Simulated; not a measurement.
# Si3GeLu2, a composed functional: a self-consistent calculation at fixed positions

Program: an electronic-structure code (development build), plane waves with its own PAW datasets. The cell is a crystal's, with a point defect. It was generated, and needn't be a real material.

## Input

Lengths are in Å, energies in eV and positions fractional. Keys for the starting density, mixing and convergence are left out.

```yaml
crystal:
  lattice:
    - [5.662482, 3.279649, 0.007707]
    - [-1.88307, 3.271986, 0.012725]
    - [-0.00271, 0.014307, 4.100623]
  atoms:
    - { symbol: Si, position: [0.120814, 0.467934, 0.541839] }
    - { symbol: Ge, position: [0.704667, 0.048191, 0.569127] }
    - { symbol: Si, position: [0.371615, 0.100009, 0.489182] }
    - { symbol: Si, position: [0.852516, 0.454944, 0.494853] }
    - { symbol: Lu, position: [0.009183, 0.001856, 0.953008] }
    - { symbol: Lu, position: [0.523619, 0.513631, 0.00254] }
kpoints:
  mp_grid: { grid: [2, 3, 3], shift: [0, 0, 0] }
magnetization:
  spin_polarized: false
scf:
  occupations: { method: fermi_dirac, width: 0.0256 }
hamiltonian:
  pseudopotentials: { kind: paw }
  xc:
    exchange: hjs_pbesol
    correlation: pbesol
    exx: { coeff: 0.156, omega: 0.158 }
basis:
  ecutwfc: 420
```

## Result

The hybrid ran on the mesh above. Its free energy and density were then corrected to a 3×5×5 mesh, by adding the change that a PBEsol run showed between the two meshes.

- Free energy: -35391.7925 eV per cell, -5898.6321 eV per atom (its zero depends on the PAW datasets)
- Valence electrons: 76
- k-points at the start of the run: 10
- Spin: not polarised

Electrons near each atom are the smooth valence density's integral over a sphere (radii in Å: Si 1.40, Ge 1.40, Lu 1.40). The spheres may overlap, only waves up to 11 Å⁻¹ are summed, and the values aren't ionic charges.

| Atom | Electrons |
|---|---|
| Si 1 | 4.36 |
| Ge 2 | 14.06 |
| Si 3 | 3.80 |
| Si 4 | 5.03 |
| Lu 5 | 23.19 |
| Lu 6 | 22.99 |

Long-wave Fourier components of the smooth valence density, as its integral over the cell times exp(-iG·r), in electrons:

| h k l | d, Å | Re | Im |
|---|---|---|---|
| 1 0 0 | 6.544 | -1.35 | 12.4 |
| 0 0 1 | 4.101 | 22.7 | 10.7 |
| 0 1 0 | 3.775 | 8.38 | -3.93 |
| 1 0 1 | 3.478 | -2.65 | -1.60 |
| 1 0 -1 | 3.471 | 4.67 | -11.4 |
| 1 1 0 | 3.274 | 32.6 | 3.92 |
| 2 0 0 | 3.272 | 26.3 | -11.5 |
| 1 -1 0 | 3.266 | 28.2 | 5.45 |
| 0 1 1 | 2.787 | -6.34 | 13.3 |
| 0 1 -1 | 2.768 | -8.90 | -3.76 |
| 1 1 1 | 2.567 | 27.5 | -7.90 |
| 1 -1 -1 | 2.561 | 38.8 | -10.0 |
| 2 0 1 | 2.560 | 39.0 | -1.39 |
| 2 0 -1 | 2.555 | 33.5 | -3.73 |

This state isn't known to be the ground state.
